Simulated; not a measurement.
# Cs2Br6Ru, a composed functional: a self-consistent calculation at fixed positions

Program: an electronic-structure code (development build), plane waves with its own PAW datasets. The cell is a known structure type with other elements put in, then strained and with its atoms displaced. It was generated, and needn't be a real material.

## Input

Lengths are in Å, energies in eV and positions fractional. Keys for the starting density, mixing and convergence are left out.

```yaml
crystal:
  lattice:
    - [-0.144737, 5.226674, 5.346967]
    - [5.4812, -0.126926, 5.329157]
    - [5.455512, 5.183176, -0.101239]
  atoms:
    - { symbol: Cs, position: [0.240249, 0.243868, 0.254418] }
    - { symbol: Cs, position: [0.751854, 0.734358, 0.764031] }
    - { symbol: Br, position: [0.77461, 0.226014, 0.236779] }
    - { symbol: Br, position: [0.241027, 0.777862, 0.219005] }
    - { symbol: Br, position: [0.237106, 0.755819, 0.759857] }
    - { symbol: Br, position: [0.760371, 0.228427, 0.776636] }
    - { symbol: Br, position: [0.23549, 0.230038, 0.767525] }
    - { symbol: Br, position: [0.770541, 0.753983, 0.233633] }
    - { symbol: Ru, position: [0.984077, 0.01835, 0.996485] }
kpoints:
  mp_grid: { grid: [3, 3, 3], shift: [0.5, 0.5, 0.5] }
magnetization:
  spin_polarized: false
scf:
  occupations: { method: gaussian, width: 0.0208 }
  lower_state_search: "off"
hamiltonian:
  pseudopotentials: { kind: paw }
  xc: { exchange: pbe, correlation: pbe }
basis:
  ecutwfc: 420
```

## Result

- Free energy: -33927.7849 eV per cell, -3769.7539 eV per atom (its zero depends on the PAW datasets)
- Energy extrapolated to zero smearing: -33927.7814 eV per cell
- Valence electrons: 76
- k-points at the start of the run: 14
- Spin: not polarised

Electrons near each atom are the smooth valence density's integral over a sphere (radii in Å: Cs 1.40, Br 1.40, Ru 1.40). The spheres may overlap, only waves up to 11 Å⁻¹ are summed, and the values aren't ionic charges.

| Atom | Electrons |
|---|---|
| Cs 1 | 6.68 |
| Cs 2 | 6.68 |
| Br 3 | 6.07 |
| Br 4 | 6.06 |
| Br 5 | 6.01 |
| Br 6 | 6.14 |
| Br 7 | 6.07 |
| Br 8 | 6.04 |
| Ru 9 | 14.98 |

Long-wave Fourier components of the smooth valence density, as its integral over the cell times exp(-iG·r), in electrons:

| h k l | d, Å | Re | Im |
|---|---|---|---|
| 1 0 0 | 6.306 | 17.7 | 1.22 |
| 0 1 0 | 6.284 | 17.2 | -1.42 |
| 0 0 1 | 6.241 | 18.5 | 0.30 |
| 1 1 1 | 6.088 | 15.8 | 0.12 |
| 0 1 1 | 5.538 | 11.9 | -1.69 |
| 1 1 0 | 5.387 | 11.9 | -1.72 |
| 1 0 1 | 5.266 | 12.0 | 1.42 |
| 1 0 -1 | 3.905 | 12.4 | 2.03 |
| 1 -1 0 | 3.878 | 12.2 | 2.16 |
| 1 2 1 | 3.819 | 12.0 | -1.92 |
| 0 1 -1 | 3.796 | 12.4 | -0.27 |
| 1 1 2 | 3.757 | 12.1 | -0.04 |
| 2 1 1 | 3.736 | 11.9 | 1.73 |
| 1 -1 -1 | 3.361 | 9.27 | 2.17 |

This state isn't known to be the ground state.
